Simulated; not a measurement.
# Nd2Ge6Cr2, PBE: a self-consistent calculation at fixed positions

Program: an electronic-structure code (development build), plane waves with its own PAW datasets. The cell is strained, with displaced atoms. It was generated, and needn't be a real material.

## Input

Lengths are in Å, energies in eV and positions fractional. Keys for the starting density, mixing and convergence are left out.

```yaml
crystal:
  lattice:
    - [5.987635, -0.077378, -0.020317]
    - [-3.060829, 5.249128, 0.032396]
    - [-0.018875, 0.023854, 5.62755]
  atoms:
    - { symbol: Nd, position: [0.335233, 0.675462, 0.736534] }
    - { symbol: Nd, position: [0.681638, 0.333073, 0.243761] }
    - { symbol: Ge, position: [0.19914, 0.403758, 0.250424] }
    - { symbol: Ge, position: [0.819857, 0.195428, 0.757462] }
    - { symbol: Ge, position: [0.620548, 0.81406, 0.246513] }
    - { symbol: Ge, position: [0.81765, 0.622304, 0.740149] }
    - { symbol: Ge, position: [0.202033, 0.804099, 0.250014] }
    - { symbol: Ge, position: [0.382183, 0.190569, 0.753364] }
    - { symbol: Cr, position: [0.020285, 0.008313, 0.990419] }
    - { symbol: Cr, position: [0.999525, 0.997889, 0.501443] }
kpoints:
  mp_grid: { grid: [4, 4, 3], shift: [0.0, 0.5, 0.5] }
magnetization:
  spin_polarized: false
scf:
  occupations: { method: fermi_dirac }
  lower_state_search: "off"
hamiltonian:
  pseudopotentials: { kind: paw }
  xc: pbe
basis:
  ecutwfc: 420
```

## Result

- Free energy: -47188.1656 eV per cell, -4718.8166 eV per atom (its zero depends on the PAW datasets)
- Energy extrapolated to zero smearing: -47187.5764 eV per cell
- Valence electrons: 140
- k-points at the start of the run: 24
- Spin: not polarised

Electrons near each atom are the smooth valence density's integral over a sphere (radii in Å: Nd 1.40, Ge 1.40, Cr 1.40). The spheres may overlap, only waves up to 11 Å⁻¹ are summed, and the values aren't ionic charges.

| Atom | Electrons |
|---|---|
| Nd 1 | 11.68 |
| Nd 2 | 11.67 |
| Ge 3 | 13.25 |
| Ge 4 | 13.23 |
| Ge 5 | 13.28 |
| Ge 6 | 13.25 |
| Ge 7 | 13.29 |
| Ge 8 | 13.30 |
| Cr 9 | 13.76 |
| Cr 10 | 13.74 |

Long-wave Fourier components of the smooth valence density, as its integral over the cell times exp(-iG·r), in electrons:

| h k l | d, Å | Re | Im |
|---|---|---|---|
| 0 0 1 | 5.627 | -0.21 | 0.81 |
| 1 -1 0 | 5.249 | 10.1 | 0.84 |
| 0 1 0 | 5.209 | 12.8 | 1.22 |
| 1 0 0 | 5.133 | 14.2 | -1.91 |
| 1 -1 -1 | 3.858 | -13.3 | -3.52 |
| 0 1 1 | 3.839 | 13.1 | -0.54 |
| 1 -1 1 | 3.819 | 12.7 | 2.25 |
| 0 1 -1 | 3.807 | -11.2 | -4.64 |
| 1 0 -1 | 3.795 | 10.4 | -2.92 |
| 1 0 1 | 3.790 | -11.0 | 1.69 |
| 1 -2 0 | 3.038 | 18.4 | -0.65 |
| 2 -1 0 | 2.993 | 16.5 | -1.03 |
| 1 1 0 | 2.971 | 16.4 | -1.17 |
| 0 0 2 | 2.814 | -49.6 | -0.79 |

This state isn't known to be the ground state.
